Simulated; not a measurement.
# Mn2IrRu3As3, a composed functional: a self-consistent calculation at fixed positions

Program: an electronic-structure code (development build), plane waves with its own PAW datasets. The cell is a crystal's, with a point defect. It was generated, and needn't be a real material.

## Input

Lengths are in Å, energies in eV and positions fractional. Keys for the starting density, mixing and convergence are left out.

```yaml
crystal:
  lattice:
    - [6.745647, 0.097478, 0.12425]
    - [-3.288405, 5.460889, 0.049596]
    - [0.068919, 0.071556, 3.530827]
  atoms:
    - { symbol: Mn, position: [0.584216, 0.965834, 0.490594] }
    - { symbol: Mn, position: [0.379407, 0.404023, 0.475998] }
    - { symbol: Ir, position: [0.981695, 0.596221, 0.488558] }
    - { symbol: Ru, position: [0.236557, 0.984243, 0.979325] }
    - { symbol: Ru, position: [0.735494, 0.755342, 0.011959] }
    - { symbol: Ru, position: [0.990959, 0.261555, 0.986184] }
    - { symbol: As, position: [0.986703, 0.003692, 0.515995] }
    - { symbol: As, position: [0.326341, 0.626447, 0.019253] }
    - { symbol: As, position: [0.640876, 0.319301, 0.01478] }
kpoints:
  mp_grid: { grid: [3, 3, 5], shift: [0.0, 0.5, 0.5] }
magnetization:
  spin_polarized: false
scf:
  occupations: { method: fermi_dirac }
  lower_state_search: "off"
hamiltonian:
  pseudopotentials: { kind: paw }
  xc: { exchange: { slater: 0.9, rpbe: 0.1 }, correlation: vwn5 }
basis:
  ecutwfc: 420
```

## Result

- Free energy: -51088.8691 eV per cell, -5676.5410 eV per atom (its zero depends on the PAW datasets)
- Energy extrapolated to zero smearing: -51088.6251 eV per cell
- Valence electrons: 140
- k-points at the start of the run: 23
- Spin: not polarised

Electrons near each atom are the smooth valence density's integral over a sphere (radii in Å: Mn 1.40, Ir 1.40, Ru 1.40, As 1.40). The spheres may overlap, only waves up to 11 Å⁻¹ are summed, and the values aren't ionic charges.

| Atom | Electrons |
|---|---|
| Mn 1 | 14.43 |
| Mn 2 | 14.66 |
| Ir 3 | 15.94 |
| Ru 4 | 15.27 |
| Ru 5 | 15.47 |
| Ru 6 | 15.54 |
| As 7 | 15.00 |
| As 8 | 14.69 |
| As 9 | 14.35 |

Long-wave Fourier components of the smooth valence density, as its integral over the cell times exp(-iG·r), in electrons:

| h k l | d, Å | Re | Im |
|---|---|---|---|
| 1 0 0 | 5.823 | 5.57 | -0.42 |
| 1 -1 0 | 5.676 | 7.43 | 5.24 |
| 0 1 0 | 5.505 | 1.62 | 2.01 |
| 0 0 1 | 3.527 | 9.71 | -2.92 |
| 2 -1 0 | 3.370 | 5.74 | -4.74 |
| 1 1 0 | 3.262 | 4.54 | 4.29 |
| 1 -2 0 | 3.185 | 7.14 | -1.93 |
| 1 0 1 | 3.090 | -4.05 | 3.56 |
| 0 1 1 | 3.025 | -4.37 | 1.93 |
| 1 -1 1 | 3.010 | -3.33 | -1.12 |
| 1 -1 -1 | 2.981 | -5.17 | -1.86 |
| 1 0 -1 | 2.948 | -5.47 | -4.75 |
| 0 1 -1 | 2.917 | -6.66 | -7.31 |
| 2 0 0 | 2.911 | 7.83 | 1.35 |

This state isn't known to be the ground state.
